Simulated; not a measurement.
# P10Ag3, a composed functional: a self-consistent calculation at fixed positions

Program: an electronic-structure code (development build), plane waves with its own PAW datasets. The cell is a crystal's, with a point defect. It was generated, and needn't be a real material.

## Input

Lengths are in Å, energies in eV and positions fractional. Keys for the starting density, mixing and convergence are left out.

```yaml
crystal:
  lattice:
    - [6.483, 3.734834, -0.05121]
    - [6.622094, -3.974156, -0.131885]
    - [3.297012, -0.120568, -5.779119]
  atoms:
    - { symbol: P, position: [0.731402, 0.229676, 0.529222] }
    - { symbol: P, position: [0.236387, 0.716387, 0.538058] }
    - { symbol: P, position: [0.942387, 0.395123, 0.269621] }
    - { symbol: Ag, position: [0.706711, 0.716548, 0.015551] }
    - { symbol: P, position: [0.194063, 0.186428, 0.047807] }
    - { symbol: P, position: [0.648292, 0.188195, 0.264101] }
    - { symbol: P, position: [0.195518, 0.650686, 0.267364] }
    - { symbol: Ag, position: [0.413769, 0.412366, 0.796587] }
    - { symbol: Ag, position: [0.996086, 0.997663, 0.994782] }
    - { symbol: P, position: [0.387087, 0.084173, 0.502537] }
    - { symbol: P, position: [0.083915, 0.394916, 0.502584] }
    - { symbol: P, position: [0.511745, 0.507208, 0.046161] }
    - { symbol: P, position: [0.920637, 0.916837, 0.719941] }
kpoints:
  mp_grid: { grid: [3, 3, 3], shift: [0.0, 0.5, 0.0] }
magnetization:
  spin_polarized: false
scf:
  occupations: { method: fermi_dirac, width: 0.0496 }
  lower_state_search: "off"
hamiltonian:
  pseudopotentials: { kind: paw }
  xc: { exchange: slater, correlation: pbe }
total_charge: -2
basis:
  ecutwfc: 420
```

## Result

- Free energy: -29303.2454 eV per cell, -2254.0958 eV per atom (its zero depends on the PAW datasets)
- Energy extrapolated to zero smearing: -29303.2286 eV per cell
- Valence electrons: 109
- k-points at the start of the run: 14
- Spin: not polarised

Electrons near each atom are the smooth valence density's integral over a sphere (radii in Å: P 1.39, Ag 1.40). The spheres may overlap, only waves up to 11 Å⁻¹ are summed, and the values aren't ionic charges.

| Atom | Electrons |
|---|---|
| P 1 | 4.86 |
| P 2 | 4.63 |
| P 3 | 4.86 |
| Ag 4 | 18.11 |
| P 5 | 4.32 |
| P 6 | 4.84 |
| P 7 | 4.85 |
| Ag 8 | 18.28 |
| Ag 9 | 18.10 |
| P 10 | 4.44 |
| P 11 | 4.67 |
| P 12 | 4.72 |
| P 13 | 4.74 |

Long-wave Fourier components of the smooth valence density, as its integral over the cell times exp(-iG·r), in electrons:

| h k l | d, Å | Re | Im |
|---|---|---|---|
| 0 1 0 | 6.427 | -3.92 | -0.83 |
| 1 0 0 | 6.302 | 1.63 | 2.69 |
| 0 0 1 | 5.732 | 28.8 | 7.10 |
| 1 1 1 | 5.729 | -11.5 | 3.10 |
| 1 1 0 | 5.645 | 14.2 | 11.7 |
| 0 1 1 | 5.127 | 11.2 | 8.94 |
| 1 0 1 | 4.946 | 12.6 | 3.27 |
| 1 -1 0 | 3.852 | 37.1 | 1.67 |
| 1 2 1 | 3.821 | 32.9 | -14.2 |
| 1 0 -1 | 3.770 | -2.59 | 22.7 |
| 0 1 -1 | 3.746 | 1.54 | 18.8 |
| 2 1 1 | 3.695 | 28.0 | -12.6 |
| 1 2 0 | 3.410 | 18.3 | -16.0 |
| 2 1 0 | 3.354 | 18.8 | -19.4 |

This state isn't known to be the ground state.
